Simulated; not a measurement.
# Pd2Eu2Ca4, PBE: a self-consistent calculation at fixed positions

Program: an electronic-structure code (development build), plane waves with its own PAW datasets. The cell is a known structure type with other elements put in, then strained and with its atoms displaced. It was generated, and needn't be a real material.

## Input

Lengths are in Å, energies in eV and positions fractional. Keys for the starting density, mixing and convergence are left out.

```yaml
crystal:
  lattice:
    - [4.484917, -0.00031, 0.000241]
    - [2.242833, -5.409667, 0.001609]
    - [-0.000437, 0.002243, -8.156069]
  atoms:
    - { symbol: Pd, position: [0.239329, 0.509025, 0.750498] }
    - { symbol: Pd, position: [0.643283, 0.616781, 0.256384] }
    - { symbol: Eu, position: [0.540498, 0.891656, 0.740378] }
    - { symbol: Eu, position: [0.456958, 0.086742, 0.2471] }
    - { symbol: Ca, position: [0.142503, 0.714119, 0.454262] }
    - { symbol: Ca, position: [0.864322, 0.264706, 0.930621] }
    - { symbol: Ca, position: [0.870053, 0.306422, 0.573236] }
    - { symbol: Ca, position: [0.131258, 0.7236, 0.055427] }
kpoints:
  mp_grid: { grid: [4, 4, 3], shift: [0.0, 0.5, 0.5] }
magnetization:
  spin_polarized: false
scf:
  occupations: { method: fermi_dirac }
  lower_state_search: "off"
hamiltonian:
  pseudopotentials: { kind: paw }
  xc: pbe
basis:
  ecutwfc: 420
```

## Result

- Free energy: -38733.1431 eV per cell, -4841.6429 eV per atom (its zero depends on the PAW datasets)
- Energy extrapolated to zero smearing: -38732.1972 eV per cell
- Valence electrons: 110
- k-points at the start of the run: 24
- Spin: not polarised

Electrons near each atom are the smooth valence density's integral over a sphere (radii in Å: Pd 1.40, Eu 1.40, Ca 1.40). The spheres may overlap, only waves up to 11 Å⁻¹ are summed, and the values aren't ionic charges.

| Atom | Electrons |
|---|---|
| Pd 1 | 17.42 |
| Pd 2 | 17.44 |
| Eu 3 | 14.83 |
| Eu 4 | 14.88 |
| Ca 5 | 8.74 |
| Ca 6 | 8.60 |
| Ca 7 | 8.65 |
| Ca 8 | 8.69 |

Long-wave Fourier components of the smooth valence density, as its integral over the cell times exp(-iG·r), in electrons:

| h k l | d, Å | Re | Im |
|---|---|---|---|
| 0 0 1 | 8.156 | -1.36 | 2.18 |
| 0 1 0 | 5.410 | -11.3 | 13.2 |
| 0 1 -1 | 4.509 | -3.06 | 3.84 |
| 0 1 1 | 4.507 | 7.30 | -6.89 |
| 1 1 0 | 4.143 | -7.13 | -2.01 |
| 1 0 0 | 4.143 | -12.8 | -3.52 |
| 0 0 2 | 4.078 | -32.4 | -1.58 |
| 1 1 -1 | 3.694 | 13.1 | -0.15 |
| 1 0 1 | 3.694 | 11.7 | 10.3 |
| 1 0 -1 | 3.693 | -9.89 | -10.5 |
| 1 1 1 | 3.693 | -9.58 | 3.78 |
| 0 1 -2 | 3.257 | 0.66 | -6.93 |
| 0 1 2 | 3.256 | 1.88 | -8.83 |
| 1 1 -2 | 2.907 | 27.4 | 0.73 |

This state isn't known to be the ground state.
